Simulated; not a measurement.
# TlHgN3O6, r2SCAN: a self-consistent calculation at fixed positions

Program: an electronic-structure code (development build), plane waves with its own PAW datasets. The cell is strained, with displaced atoms. It was generated, and needn't be a real material.

## Input

Lengths are in Å, energies in eV and positions fractional. Keys for the starting density, mixing and convergence are left out.

```yaml
crystal:
  lattice:
    - [5.202957, 0.128981, 0.204506]
    - [0.128981, 5.502746, 0.254266]
    - [0.204506, 0.254266, 5.461673]
  atoms:
    - { symbol: Tl, position: [0.009164, 0.001906, 0.989164] }
    - { symbol: Hg, position: [0.481515, 0.475081, 0.498589] }
    - { symbol: "N", position: [0.002545, 0.516304, 0.503047] }
    - { symbol: "N", position: [0.493913, 0.009942, 0.497402] }
    - { symbol: "N", position: [0.496575, 0.500196, 0.985229] }
    - { symbol: O, position: [0.000518, 0.23922, 0.508121] }
    - { symbol: O, position: [0.997138, 0.764236, 0.509427] }
    - { symbol: O, position: [0.495564, 0.999794, 0.229987] }
    - { symbol: O, position: [0.497301, 0.013722, 0.750061] }
    - { symbol: O, position: [0.256395, 0.493783, 0.005336] }
    - { symbol: O, position: [0.77171, 0.487636, 0.004017] }
kpoints:
  mp_grid: { grid: [4, 4, 4], shift: [0.0, 0.0, 0.5] }
magnetization:
  spin_polarized: false
scf:
  occupations: { method: gaussian, width: 0.131 }
  lower_state_search: "off"
hamiltonian:
  pseudopotentials: { kind: paw }
  xc: r2scan
basis:
  ecutwfc: 500
```

## Result

- Free energy: -29825.0970 eV per cell, -2711.3725 eV per atom (its zero depends on the PAW datasets)
- Energy extrapolated to zero smearing: -29825.0356 eV per cell
- Valence electrons: 84
- k-points at the start of the run: 32
- Spin: not polarised

Electrons near each atom are the smooth valence density's integral over a sphere (radii in Å: Tl 1.40, Hg 1.40, N 1.02, O 0.95). The spheres may overlap, only waves up to 11 Å⁻¹ are summed, and the values aren't ionic charges.

| Atom | Electrons |
|---|---|
| Tl 1 | 11.10 |
| Hg 2 | 18.49 |
| N 3 | 4.96 |
| N 4 | 4.97 |
| N 5 | 5.41 |
| O 6 | 5.43 |
| O 7 | 5.61 |
| O 8 | 5.48 |
| O 9 | 5.59 |
| O 10 | 5.83 |
| O 11 | 5.50 |

Long-wave Fourier components of the smooth valence density, as its integral over the cell times exp(-iG·r), in electrons:

| h k l | d, Å | Re | Im |
|---|---|---|---|
| 0 1 0 | 5.481 | -9.79 | -3.73 |
| 0 0 1 | 5.433 | -10.4 | 1.26 |
| 1 0 0 | 5.188 | -10.2 | -2.97 |
| 0 1 1 | 4.045 | 10.4 | 2.20 |
| 1 0 1 | 3.898 | 9.68 | 2.24 |
| 1 1 0 | 3.851 | 9.72 | 4.06 |
| 0 1 -1 | 3.696 | 9.04 | 1.02 |
| 1 -1 0 | 3.689 | 9.79 | -2.03 |
| 1 0 -1 | 3.622 | 9.28 | 0.38 |
| 1 1 1 | 3.332 | 2.66 | -3.83 |
| 1 -1 -1 | 3.064 | 1.32 | 0.06 |
| 1 -1 1 | 3.041 | 2.11 | 1.66 |
| 1 1 -1 | 2.981 | 2.94 | -5.04 |
| 0 2 0 | 2.740 | 33.5 | 2.87 |

This state isn't known to be the ground state.
